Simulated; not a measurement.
# KCd4P3, PBE0: a self-consistent calculation at fixed positions

Program: an electronic-structure code (development build), plane waves with its own PAW datasets. The cell matches entry 4326069 of the Crystallography Open Database, at 0.971 times its volume per atom.

## Input

Lengths are in Å, energies in eV and positions fractional. Keys for the starting density, mixing and convergence are left out.

```yaml
crystal:
  lattice:
    - [4.311037, 0.0, 0.0]
    - [-2.155518, 3.733472, 0.0]
    - [-2.155518, 1.244491, 11.678904]
  atoms:
    - { symbol: K, position: [0.5, 0.5, 0.5] }
    - { symbol: Cd, position: [0.09027, 0.90973, 0.27081] }
    - { symbol: Cd, position: [0.90973, 0.09027, 0.72919] }
    - { symbol: Cd, position: [0.30177, 0.69823, 0.90531] }
    - { symbol: Cd, position: [0.69823, 0.30177, 0.09469] }
    - { symbol: P, position: [0.22904, 0.77096, 0.68712] }
    - { symbol: P, position: [0.77096, 0.22904, 0.31288] }
    - { symbol: P, position: [0.0, 0.0, 0.0] }
kpoints:
  mp_grid: { grid: [3, 3, 1], shift: [0, 0, 0] }
magnetization:
  spin_polarized: false
scf:
  occupations: { method: fermi_dirac }
hamiltonian:
  pseudopotentials: { kind: paw }
  xc: pbe0
basis:
  ecutwfc: 420
```

## Result

The hybrid ran on the mesh above. Its free energy and density were then corrected to a 5×5×2 mesh, by adding the change that a PBE run showed between the two meshes.

- Free energy: -36839.7380 eV per cell, -4604.9673 eV per atom (its zero depends on the PAW datasets)
- Valence electrons: 104
- k-points at the start of the run: 4
- Spin: not polarised

Electrons near each atom are the smooth valence density's integral over a sphere (radii in Å: K 1.40, Cd 1.40, P 1.39). The spheres may overlap, only waves up to 11 Å⁻¹ are summed, and the values aren't ionic charges.

| Atom | Electrons |
|---|---|
| K 1 | 7.85 |
| Cd 2 | 18.84 |
| Cd 3 | 18.84 |
| Cd 4 | 18.74 |
| Cd 5 | 18.74 |
| P 6 | 4.60 |
| P 7 | 4.60 |
| P 8 | 4.50 |

Long-wave Fourier components of the smooth valence density, as its integral over the cell times exp(-iG·r), in electrons:

| h k l | d, Å | Re | Im |
|---|---|---|---|
| 0 0 1 | 11.679 | 19.5 | 0.00 |
| 0 0 2 | 5.840 | -15.4 | 0.00 |
| 0 0 3 | 3.893 | 7.33 | 0.00 |
| 0 1 0 | 3.712 | 13.3 | 0.00 |
| 1 -1 -1 | 3.712 | 13.3 | 0.00 |
| 1 0 0 | 3.712 | 13.3 | 0.00 |
| 1 -1 0 | 3.651 | -7.78 | 0.00 |
| 0 1 1 | 3.651 | -7.78 | 0.00 |
| 1 0 -1 | 3.651 | -7.78 | 0.00 |
| 1 0 1 | 3.434 | 1.17 | 0.00 |
| 1 -1 -2 | 3.434 | 1.17 | 0.00 |
| 0 1 -1 | 3.434 | 1.17 | 0.00 |
| 0 1 2 | 3.295 | -56.2 | 0.00 |
| 1 0 -2 | 3.295 | -56.2 | 0.00 |

This state isn't known to be the ground state.
